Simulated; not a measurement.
# MgNiF6, PBE0: a self-consistent calculation at fixed positions

Program: an electronic-structure code (development build), plane waves with its own PAW datasets. The cell is a known structure type with other elements put in, at an estimated volume. It was generated, and needn't be a real material.

## Input

Lengths are in Å, energies in eV and positions fractional. Keys for the starting density, mixing and convergence are left out.

```yaml
crystal:
  lattice:
    - [2.505663, 4.339934, 0.0]
    - [-2.505663, 4.339934, 0.0]
    - [0.0, -2.893286, 4.488715]
  atoms:
    - { symbol: Mg, position: [0.5, 0.5, 0.5] }
    - { symbol: Ni, position: [0.0, 0.0, 0.0] }
    - { symbol: F, position: [0.239, 0.619, 0.76] }
    - { symbol: F, position: [0.902, 0.239, 0.76] }
    - { symbol: F, position: [0.619, 0.902, 0.76] }
    - { symbol: F, position: [0.761, 0.381, 0.24] }
    - { symbol: F, position: [0.098, 0.761, 0.24] }
    - { symbol: F, position: [0.381, 0.098, 0.24] }
kpoints:
  mp_grid: { grid: [3, 3, 2], shift: [0, 0, 0] }
magnetization:
  spin_polarized: false
scf:
  occupations: { method: fermi_dirac, width: 0.0315 }
hamiltonian:
  pseudopotentials: { kind: paw }
  xc: pbe0
basis:
  ecutwfc: 420
```

## Result

The hybrid ran on the mesh above. Its free energy and density were then corrected to a 4×4×4 mesh, by adding the change that a PBE run showed between the two meshes.

- Free energy: -12612.1271 eV per cell, -1576.5159 eV per atom (its zero depends on the PAW datasets)
- Valence electrons: 70
- k-points at the start of the run: 10
- Spin: not polarised

Electrons near each atom are the smooth valence density's integral over a sphere (radii in Å: Mg 1.40, Ni 1.38, F 0.96). The spheres may overlap, only waves up to 11 Å⁻¹ are summed, and the values aren't ionic charges.

| Atom | Electrons |
|---|---|
| Mg 1 | 9.48 |
| Ni 2 | 18.26 |
| F 3 | 6.68 |
| F 4 | 6.68 |
| F 5 | 6.68 |
| F 6 | 6.68 |
| F 7 | 6.68 |
| F 8 | 6.68 |

Long-wave Fourier components of the smooth valence density, as its integral over the cell times exp(-iG·r), in electrons:

| h k l | d, Å | Re | Im |
|---|---|---|---|
| 0 0 1 | 4.489 | 9.51 | 0.00 |
| 1 0 0 | 4.131 | 8.82 | 0.00 |
| 0 1 0 | 4.131 | 8.82 | 0.00 |
| 1 1 -1 | 4.131 | 8.82 | 0.00 |
| 0 1 -1 | 3.648 | 24.9 | 0.00 |
| 1 0 -1 | 3.648 | 24.9 | 0.00 |
| 1 1 0 | 3.648 | 24.9 | 0.00 |
| 1 0 1 | 2.660 | 16.5 | 0.00 |
| 0 1 1 | 2.660 | 16.5 | 0.00 |
| 1 1 -2 | 2.660 | 16.5 | 0.00 |
| 1 -1 0 | 2.506 | 4.39 | 0.00 |
| 2 1 -1 | 2.506 | 4.39 | 0.00 |
| 1 2 -1 | 2.506 | 4.39 | 0.00 |
| 0 1 -2 | 2.288 | 4.02 | 0.00 |

This state isn't known to be the ground state.
